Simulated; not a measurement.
# Na4F4, r2SCAN: a self-consistent calculation at fixed positions

Program: an electronic-structure code (development build), plane waves with its own PAW datasets. The cell is disordered. It was generated, and needn't be a real material.

## Input

Lengths are in Å, energies in eV and positions fractional. Keys for the starting density, mixing and convergence are left out.

```yaml
crystal:
  lattice:
    - [5.029685, -0.575843, 0.708044]
    - [-0.298469, 4.039848, -0.067392]
    - [-0.343676, -0.600236, 5.343282]
  atoms:
    - { symbol: Na, position: [0.330746, 0.63123, 0.749521] }
    - { symbol: Na, position: [0.815348, 0.517164, 0.812329] }
    - { symbol: Na, position: [0.523476, 0.3815, 0.26341] }
    - { symbol: Na, position: [0.955876, 0.997186, 0.439996] }
    - { symbol: F, position: [0.435971, 0.168951, 0.859634] }
    - { symbol: F, position: [0.527879, 0.019822, 0.524841] }
    - { symbol: F, position: [0.248055, 0.725622, 0.219747] }
    - { symbol: F, position: [0.864511, 0.052289, 0.050369] }
kpoints:
  mp_grid: { grid: [4, 5, 4], shift: [0.5, 0.5, 0.5] }
magnetization:
  spin_polarized: false
scf:
  occupations: { method: methfessel_paxton, width: 0.0666 }
  lower_state_search: "off"
hamiltonian:
  pseudopotentials: { kind: paw }
  xc: r2scan
basis:
  ecutwfc: 500
```

## Result

- Free energy: -9198.1188 eV per cell, -1149.7649 eV per atom (its zero depends on the PAW datasets)
- Energy extrapolated to zero smearing: -9198.1188 eV per cell
- Valence electrons: 64
- k-points at the start of the run: 40
- Spin: not polarised

Electrons near each atom are the smooth valence density's integral over a sphere (radii in Å: Na 1.40, F 0.96). The spheres may overlap, only waves up to 11 Å⁻¹ are summed, and the values aren't ionic charges.

| Atom | Electrons |
|---|---|
| Na 1 | 8.47 |
| Na 2 | 8.31 |
| Na 3 | 8.43 |
| Na 4 | 8.40 |
| F 5 | 6.78 |
| F 6 | 6.77 |
| F 7 | 6.70 |
| F 8 | 6.70 |

Long-wave Fourier components of the smooth valence density, as its integral over the cell times exp(-iG·r), in electrons:

| h k l | d, Å | Re | Im |
|---|---|---|---|
| 0 0 1 | 5.335 | 0.57 | 1.72 |
| 1 0 0 | 5.011 | -9.25 | 0.41 |
| 0 1 0 | 3.956 | 4.20 | -0.84 |
| 1 0 1 | 3.779 | 0.66 | -1.86 |
| 1 0 -1 | 3.538 | 2.52 | 4.16 |
| 1 -1 0 | 3.416 | -3.33 | -2.89 |
| 0 1 -1 | 3.358 | -6.39 | 3.45 |
| 1 -1 1 | 3.077 | 0.82 | -9.41 |
| 0 1 1 | 3.024 | -8.46 | -8.72 |
| 1 1 0 | 2.866 | 15.5 | 10.2 |
| 1 -1 -1 | 2.711 | -2.44 | 4.36 |
| 0 0 2 | 2.668 | -9.12 | 8.50 |
| 1 1 -1 | 2.570 | -6.62 | 13.2 |
| 2 0 0 | 2.505 | 6.14 | 17.8 |

This state isn't known to be the ground state.
